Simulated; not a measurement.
# O2GaLiTi3Se3, PBE: a self-consistent calculation at fixed positions

Program: an electronic-structure code (development build), plane waves with its own PAW datasets. The cell is a stack of two films. It was generated, and needn't be a real material.

## Input

Lengths are in Å, energies in eV and positions fractional. Keys for the starting density, mixing and convergence are left out.

```yaml
crystal:
  lattice:
    - [3.411497, 0.025225, -0.028673]
    - [-1.683902, 2.901072, -0.063391]
    - [-0.138132, -0.432383, 15.883416]
  atoms:
    - { symbol: O, position: [0.138983, 0.422557, 0.173639] }
    - { symbol: O, position: [0.720493, 0.497013, 0.077046] }
    - { symbol: Ga, position: [0.444694, 0.945197, 0.148323] }
    - { symbol: Li, position: [0.104125, 0.181658, 0.028262] }
    - { symbol: Ti, position: [0.329081, 0.259581, 0.422919] }
    - { symbol: Ti, position: [0.873064, 0.030989, 0.657483] }
    - { symbol: Ti, position: [0.993002, 0.681689, 0.911995] }
    - { symbol: Se, position: [0.785251, 0.068834, 0.318372] }
    - { symbol: Se, position: [0.981261, 0.659421, 0.539937] }
    - { symbol: Se, position: [0.386398, 0.296274, 0.775582] }
kpoints:
  mp_grid: { grid: [6, 6, 2], shift: [0.0, 0.5, 0.0] }
magnetization:
  spin_polarized: false
scf:
  occupations: { method: fermi_dirac }
  lower_state_search: "off"
hamiltonian:
  pseudopotentials: { kind: paw }
  xc: pbe
basis:
  ecutwfc: 420
```

## Result

- Free energy: -29029.4397 eV per cell, -2902.9440 eV per atom (its zero depends on the PAW datasets)
- Energy extrapolated to zero smearing: -29029.2868 eV per cell
- Valence electrons: 112
- k-points at the start of the run: 36
- Spin: not polarised

Electrons near each atom are the smooth valence density's integral over a sphere (radii in Å: O 0.95, Ga 1.40, Li 1.40, Ti 1.40, Se 1.40). The spheres may overlap, only waves up to 11 Å⁻¹ are summed, and the values aren't ionic charges.

| Atom | Electrons |
|---|---|
| O 1 | 5.83 |
| O 2 | 5.61 |
| Ga 3 | 13.07 |
| Li 4 | 3.38 |
| Ti 5 | 11.01 |
| Ti 6 | 10.96 |
| Ti 7 | 10.55 |
| Se 8 | 15.13 |
| Se 9 | 15.28 |
| Se 10 | 15.12 |

Long-wave Fourier components of the smooth valence density, as its integral over the cell times exp(-iG·r), in electrons:

| h k l | d, Å | Re | Im |
|---|---|---|---|
| 0 0 1 | 15.865 | -7.62 | -3.18 |
| 0 0 2 | 7.932 | -5.11 | -4.33 |
| 0 0 3 | 5.288 | -8.65 | -6.98 |
| 0 0 4 | 3.966 | -9.77 | -4.89 |
| 0 0 5 | 3.173 | -7.60 | 23.4 |
| 1 0 0 | 2.961 | 8.84 | 0.65 |
| 1 0 -1 | 2.933 | -14.4 | -10.6 |
| 1 -1 0 | 2.925 | 2.55 | -7.60 |
| 0 1 0 | 2.910 | 5.25 | -8.75 |
| 0 1 -1 | 2.890 | -3.42 | 12.9 |
| 1 0 1 | 2.889 | -4.17 | 2.00 |
| 1 -1 1 | 2.883 | 9.83 | 12.9 |
| 1 -1 -1 | 2.870 | -23.0 | -18.7 |
| 0 1 1 | 2.836 | -6.25 | -6.96 |

This state isn't known to be the ground state.
